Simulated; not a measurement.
# WC, PBE with spin-orbit coupling: a self-consistent calculation at fixed positions

Program: an electronic-structure code (development build), plane waves with its own PAW datasets. The cell matches entry 2100636 of the Crystallography Open Database, at 1.018 times its volume per atom.

## Input

Lengths are in Å, energies in eV and positions fractional. Keys for the starting density, mixing and convergence are left out.

```yaml
crystal:
  lattice:
    - [2.9211351, 0.0, 0.0]
    - [-1.46056755, 2.52977906, 0.0]
    - [0.0, 0.0, 2.857046]
  atoms:
    - { symbol: W, position: [0.0, 0.0, 0.0], spin: 1, spin_axis: [0.0, 0.0, 1.0] }
    - { symbol: C, position: [0.6667, 0.3333, 0.5] }
kpoints:
  mp_grid: { grid: [7, 7, 6], shift: [0.0, 0.0, 0.5] }
magnetization:
  noncollinear: true
  spin_orbit: true
scf:
  occupations: { method: fermi_dirac }
hamiltonian:
  pseudopotentials: { kind: paw_fr }
  xc: pbe
basis:
  ecutwfc: 420
```

## Result

- Free energy: -10660.6870 eV per cell, -5330.3435 eV per atom (its zero depends on the PAW datasets)
- Energy extrapolated to zero smearing: -10660.6822 eV per cell
- Valence electrons: 18
- k-points at the start of the run: 84
- Spin: spinor wavefunctions, with every site's spin moment under 0.01 μB

Electrons near each atom are the smooth valence density's integral over a sphere (radii in Å: W 1.40, C 1.06). The spheres may overlap, only waves up to 11 Å⁻¹ are summed, and the values aren't ionic charges.

| Atom | Electrons |
|---|---|
| W 1 | 12.91 |
| C 2 | 4.05 |

Long-wave Fourier components of the smooth valence density, as its integral over the cell times exp(-iG·r), in electrons:

| h k l | d, Å | Re | Im |
|---|---|---|---|
| 0 0 1 | 2.857 | 4.65 | 0.00 |
| 0 1 0 | 2.530 | 4.88 | -1.63 |
| 1 0 0 | 2.530 | 4.88 | 1.63 |
| 1 -1 0 | 2.530 | 4.88 | -1.63 |
| 0 1 1 | 1.894 | 3.97 | 0.93 |
| 0 1 -1 | 1.894 | 3.97 | 0.93 |
| 1 0 1 | 1.894 | 3.97 | -0.93 |
| 1 0 -1 | 1.894 | 3.97 | -0.93 |
| 1 -1 1 | 1.894 | 3.97 | 0.93 |
| 1 -1 -1 | 1.894 | 3.97 | 0.93 |
| 1 1 0 | 1.461 | 2.09 | 0.00 |
| 1 -2 0 | 1.461 | 2.09 | 0.00 |
| 2 -1 0 | 1.461 | 2.09 | 0.00 |
| 0 0 2 | 1.429 | 1.91 | 0.00 |

This state isn't known to be the ground state.
